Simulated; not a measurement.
# Sb2Na2Ti2O, PBE +U: a self-consistent calculation at fixed positions

Program: an electronic-structure code (development build), plane waves with its own PAW datasets. The cell is strained, with displaced atoms. It was generated, and needn't be a real material.

## Input

Lengths are in Å, energies in eV and positions fractional. Keys for the starting density, mixing and convergence are left out.

```yaml
crystal:
  lattice:
    - [0.02392, 4.331801, -0.075008]
    - [4.228119, 0.02392, -0.012288]
    - [2.150517, 2.327402, -8.33233]
  atoms:
    - { symbol: Sb, position: [0.093157, 0.055974, 0.765542] }
    - { symbol: Sb, position: [0.937191, 0.874245, 0.219214] }
    - { symbol: Na, position: [0.353371, 0.297265, 0.373875] }
    - { symbol: Na, position: [0.6543, 0.693459, 0.639436] }
    - { symbol: Ti, position: [0.473889, 0.016281, 0.015171] }
    - { symbol: Ti, position: [0.006609, 0.492488, 0.004736] }
    - { symbol: O, position: [0.491129, 0.461962, 0.997115] }
kpoints:
  mp_grid: { grid: [4, 5, 2], shift: [0.0, 0.0, 0.5] }
magnetization:
  spin_polarized: false
scf:
  occupations: { method: fermi_dirac, width: 0.0311 }
hamiltonian:
  pseudopotentials: { kind: paw }
  xc: pbe
  hubbard:
    projectors: all-electron-ortho-atomic
    sites: [{ species: Ti, l: d, u_eff: 2.14 }]
basis:
  ecutwfc: 420
```

## Result

- Free energy: -21508.5253 eV per cell, -3072.6465 eV per atom (its zero depends on the PAW datasets)
- Energy extrapolated to zero smearing: -21508.5203 eV per cell
- Valence electrons: 78
- k-points at the start of the run: 20
- Spin: not polarised

Electrons near each atom are the smooth valence density's integral over a sphere (radii in Å: Sb 1.40, Na 1.40, Ti 1.40, O 0.95). The spheres may overlap, only waves up to 11 Å⁻¹ are summed, and the values aren't ionic charges.

| Atom | Electrons |
|---|---|
| Sb 1 | 13.26 |
| Sb 2 | 13.41 |
| Na 3 | 8.24 |
| Na 4 | 8.27 |
| Ti 5 | 11.26 |
| Ti 6 | 10.94 |
| O 7 | 5.72 |

Eigenvalues of the Hubbard occupation matrices (for one spin):

- Ti 5 3d: 0.13 0.25 0.28 0.33 0.40
- Ti 6 3d: 0.10 0.14 0.22 0.37 0.55

Long-wave Fourier components of the smooth valence density, as its integral over the cell times exp(-iG·r), in electrons:

| h k l | d, Å | Re | Im |
|---|---|---|---|
| 0 0 1 | 8.285 | 20.5 | -0.58 |
| 1 0 1 | 4.226 | 5.16 | -2.11 |
| 1 0 0 | 4.153 | 5.93 | -3.82 |
| 0 0 2 | 4.142 | 0.02 | -3.98 |
| 0 1 1 | 4.102 | 1.80 | 0.71 |
| 0 1 0 | 4.091 | 8.54 | 1.39 |
| 1 0 2 | 3.467 | -6.97 | -2.41 |
| 0 1 2 | 3.366 | -3.50 | -8.23 |
| 1 0 -1 | 3.350 | 2.84 | -1.13 |
| 0 1 -1 | 3.348 | 0.18 | -2.14 |
| 1 1 1 | 3.042 | 19.5 | 4.24 |
| 1 -1 0 | 3.008 | 19.8 | -8.35 |
| 1 1 2 | 2.882 | -23.4 | 2.68 |
| 1 -1 1 | 2.846 | -19.5 | -0.39 |

This state isn't known to be the ground state.
